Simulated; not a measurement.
# Si6Ir2, revPBE: a self-consistent calculation at fixed positions

Program: an electronic-structure code (development build), plane waves with its own PAW datasets. The cell matches entry 4344372 of the Crystallography Open Database, at 1.036 times its volume per atom.

## Input

Lengths are in Å, energies in eV and positions fractional. Keys for the starting density, mixing and convergence are left out.

```yaml
crystal:
  lattice:
    - [4.40227729, 0.0, 0.0]
    - [-2.20113864, 3.81248748, 0.0]
    - [0.0, 0.0, 6.70004142]
  atoms:
    - { symbol: Si, position: [0.818, 0.182, 0.083] }
    - { symbol: Si, position: [0.636, 0.818, 0.583] }
    - { symbol: Si, position: [0.818, 0.636, 0.083] }
    - { symbol: Si, position: [0.182, 0.818, 0.583] }
    - { symbol: Si, position: [0.364, 0.182, 0.083] }
    - { symbol: Si, position: [0.182, 0.364, 0.583] }
    - { symbol: Ir, position: [0.3333, 0.6667, 0.25] }
    - { symbol: Ir, position: [0.6666, 0.3333, 0.75] }
kpoints:
  mp_grid: { grid: [5, 5, 3], shift: [0.0, 0.0, 0.5] }
magnetization:
  spin_polarized: false
scf:
  occupations: { method: fermi_dirac, width: 0.0256 }
  lower_state_search: "off"
hamiltonian:
  pseudopotentials: { kind: paw }
  xc: revpbe
basis:
  ecutwfc: 420
```

## Result

- Free energy: -27711.7276 eV per cell, -3463.9659 eV per atom (its zero depends on the PAW datasets)
- Energy extrapolated to zero smearing: -27711.7240 eV per cell
- Valence electrons: 58
- k-points at the start of the run: 24
- Spin: not polarised

Electrons near each atom are the smooth valence density's integral over a sphere (radii in Å: Si 1.40, Ir 1.40). The spheres may overlap, only waves up to 11 Å⁻¹ are summed, and the values aren't ionic charges.

| Atom | Electrons |
|---|---|
| Si 1 | 4.57 |
| Si 2 | 4.57 |
| Si 3 | 4.57 |
| Si 4 | 4.57 |
| Si 5 | 4.57 |
| Si 6 | 4.57 |
| Ir 7 | 16.47 |
| Ir 8 | 16.47 |

Long-wave Fourier components of the smooth valence density, as its integral over the cell times exp(-iG·r), in electrons:

| h k l | d, Å | Re | Im |
|---|---|---|---|
| 0 1 0 | 3.812 | -11.6 | 0.00 |
| 1 -1 0 | 3.812 | -11.6 | 0.00 |
| 1 0 0 | 3.812 | -11.6 | 0.00 |
| 0 0 2 | 3.350 | -17.5 | -7.41 |
| 0 1 1 | 3.314 | 17.3 | -2.70 |
| 0 1 -1 | 3.314 | -17.3 | -2.70 |
| 1 0 1 | 3.314 | -17.3 | 2.69 |
| 1 0 -1 | 3.314 | 17.3 | 2.70 |
| 1 -1 1 | 3.314 | 17.3 | -2.69 |
| 1 -1 -1 | 3.314 | -17.3 | -2.70 |
| 0 1 2 | 2.517 | 8.19 | 0.05 |
| 0 1 -2 | 2.517 | 8.19 | -0.05 |
| 1 0 2 | 2.517 | 8.19 | 0.05 |
| 1 0 -2 | 2.517 | 8.19 | -0.05 |

This state isn't known to be the ground state.
